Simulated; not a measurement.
# Ba2Ni2F8, a composed functional: a self-consistent calculation at fixed positions

Program: an electronic-structure code (development build), plane waves with its own PAW datasets. The cell is strained, with displaced atoms. It was generated, and needn't be a real material.

## Input

Lengths are in Å, energies in eV and positions fractional. Keys for the starting density, mixing and convergence are left out.

```yaml
crystal:
  lattice:
    - [4.157326, 0.033471, -0.058346]
    - [2.020349, -7.275334, -0.027382]
    - [0.081475, 0.001436, -5.781468]
  atoms:
    - { symbol: Ba, position: [0.138472, 0.713616, 0.242655] }
    - { symbol: Ba, position: [0.836275, 0.291049, 0.746593] }
    - { symbol: Ni, position: [0.424542, 0.169724, 0.278329] }
    - { symbol: Ni, position: [0.587855, 0.813781, 0.777279] }
    - { symbol: F, position: [0.323198, 0.390686, 0.479513] }
    - { symbol: F, position: [0.711024, 0.613697, 0.985548] }
    - { symbol: F, position: [0.345454, 0.329688, 0.011515] }
    - { symbol: F, position: [0.667186, 0.658254, 0.514763] }
    - { symbol: F, position: [0.529374, 0.960721, 0.085286] }
    - { symbol: F, position: [0.475607, 0.050277, 0.603434] }
    - { symbol: F, position: [0.925623, 0.168348, 0.294826] }
    - { symbol: F, position: [0.082438, 0.838978, 0.797738] }
kpoints:
  mp_grid: { grid: [5, 3, 3], shift: [0.0, 0.5, 0.0] }
magnetization:
  spin_polarized: false
scf:
  occupations: { method: fermi_dirac }
  lower_state_search: "off"
hamiltonian:
  pseudopotentials: { kind: paw }
  xc: { exchange: slater, correlation: vwn5 }
basis:
  ecutwfc: 420
```

## Result

- Free energy: -29468.2606 eV per cell, -2455.6884 eV per atom (its zero depends on the PAW datasets)
- Energy extrapolated to zero smearing: -29468.1487 eV per cell
- Valence electrons: 112
- k-points at the start of the run: 23
- Spin: not polarised

Electrons near each atom are the smooth valence density's integral over a sphere (radii in Å: Ba 1.40, Ni 1.38, F 0.96). The spheres may overlap, only waves up to 11 Å⁻¹ are summed, and the values aren't ionic charges.

| Atom | Electrons |
|---|---|
| Ba 1 | 7.32 |
| Ba 2 | 7.34 |
| Ni 3 | 17.87 |
| Ni 4 | 17.90 |
| F 5 | 6.68 |
| F 6 | 6.70 |
| F 7 | 6.69 |
| F 8 | 6.70 |
| F 9 | 6.68 |
| F 10 | 6.66 |
| F 11 | 6.65 |
| F 12 | 6.65 |

Long-wave Fourier components of the smooth valence density, as its integral over the cell times exp(-iG·r), in electrons:

| h k l | d, Å | Re | Im |
|---|---|---|---|
| 0 1 0 | 7.291 | 13.5 | 0.06 |
| 0 0 1 | 5.780 | 0.63 | 0.52 |
| 0 1 -1 | 4.530 | 27.1 | 9.30 |
| 0 1 1 | 4.529 | -25.5 | 7.81 |
| 1 0 0 | 4.014 | -32.1 | 2.13 |
| 1 1 0 | 3.980 | -29.3 | 0.73 |
| 0 2 0 | 3.646 | -25.4 | -2.51 |
| 1 0 1 | 3.340 | -15.2 | 2.63 |
| 1 1 1 | 3.320 | 16.2 | -2.16 |
| 1 0 -1 | 3.256 | 16.3 | 3.67 |
| 1 1 -1 | 3.237 | -18.5 | -2.54 |
| 1 -1 0 | 3.184 | 6.01 | -2.80 |
| 1 2 0 | 3.134 | 7.99 | -0.10 |
| 0 2 -1 | 3.084 | 27.7 | 11.7 |

This state isn't known to be the ground state.
